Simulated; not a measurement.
# Co2S6Ta2, a composed functional: a self-consistent calculation at fixed positions

Program: an electronic-structure code (development build), plane waves with its own PAW datasets. The cell is a known structure type with other elements put in, then strained and with its atoms displaced. It was generated, and needn't be a real material.

## Input

Lengths are in Å, energies in eV and positions fractional. Keys for the starting density, mixing and convergence are left out.

```yaml
crystal:
  lattice:
    - [3.135851, -0.010065, 0.087877]
    - [1.588888, -6.560656, 0.117577]
    - [-0.201726, 0.081161, -7.439673]
  atoms:
    - { symbol: Co, position: [0.957018, 0.99797, 0.74307] }
    - { symbol: Co, position: [0.000957, 0.998721, 0.237665] }
    - { symbol: S, position: [0.875796, 0.208524, 0.00525] }
    - { symbol: S, position: [0.123524, 0.772555, 0.506937] }
    - { symbol: S, position: [0.665249, 0.65901, 0.833601] }
    - { symbol: S, position: [0.325119, 0.338282, 0.335847] }
    - { symbol: Ta, position: [0.275394, 0.469577, 0.996037] }
    - { symbol: Ta, position: [0.704847, 0.516565, 0.515823] }
    - { symbol: S, position: [0.680485, 0.667049, 0.17927] }
    - { symbol: S, position: [0.325153, 0.343513, 0.69313] }
kpoints:
  mp_grid: { grid: [6, 3, 3], shift: [0.0, 0.5, 0.0] }
magnetization:
  spin_polarized: false
scf:
  occupations: { method: fermi_dirac }
  lower_state_search: "off"
hamiltonian:
  pseudopotentials: { kind: paw }
  xc: { exchange: { b88: 0.75, pbe: 0.25 }, correlation: lda }
basis:
  ecutwfc: 420
```

## Result

- Free energy: -35937.5968 eV per cell, -3593.7597 eV per atom (its zero depends on the PAW datasets)
- Energy extrapolated to zero smearing: -35937.3871 eV per cell
- Valence electrons: 96
- k-points at the start of the run: 28
- Spin: not polarised

Electrons near each atom are the smooth valence density's integral over a sphere (radii in Å: Co 1.39, S 1.32, Ta 1.40). The spheres may overlap, only waves up to 11 Å⁻¹ are summed, and the values aren't ionic charges.

| Atom | Electrons |
|---|---|
| Co 1 | 16.37 |
| Co 2 | 16.34 |
| S 3 | 5.83 |
| S 4 | 5.83 |
| S 5 | 5.77 |
| S 6 | 5.71 |
| Ta 7 | 11.93 |
| Ta 8 | 12.01 |
| S 9 | 5.63 |
| S 10 | 5.84 |

Long-wave Fourier components of the smooth valence density, as its integral over the cell times exp(-iG·r), in electrons:

| h k l | d, Å | Re | Im |
|---|---|---|---|
| 0 0 1 | 7.430 | 0.96 | 1.73 |
| 0 1 0 | 6.554 | 1.15 | -0.36 |
| 0 1 -1 | 4.969 | 1.03 | -3.25 |
| 0 1 1 | 4.863 | 1.02 | -6.33 |
| 0 0 2 | 3.715 | -12.5 | -3.97 |
| 0 2 0 | 3.277 | 29.3 | 1.21 |
| 0 1 -2 | 3.263 | -36.0 | 2.14 |
| 0 1 2 | 3.202 | -34.1 | -3.40 |
| 1 1 0 | 3.050 | 25.0 | 4.03 |
| 1 0 0 | 3.043 | 20.8 | 3.09 |
| 0 2 -1 | 3.023 | 0.60 | -3.70 |
| 0 2 1 | 2.974 | -0.14 | -1.36 |
| 1 1 -1 | 2.882 | 2.39 | 5.77 |
| 1 0 -1 | 2.865 | 4.43 | -4.09 |

This state isn't known to be the ground state.
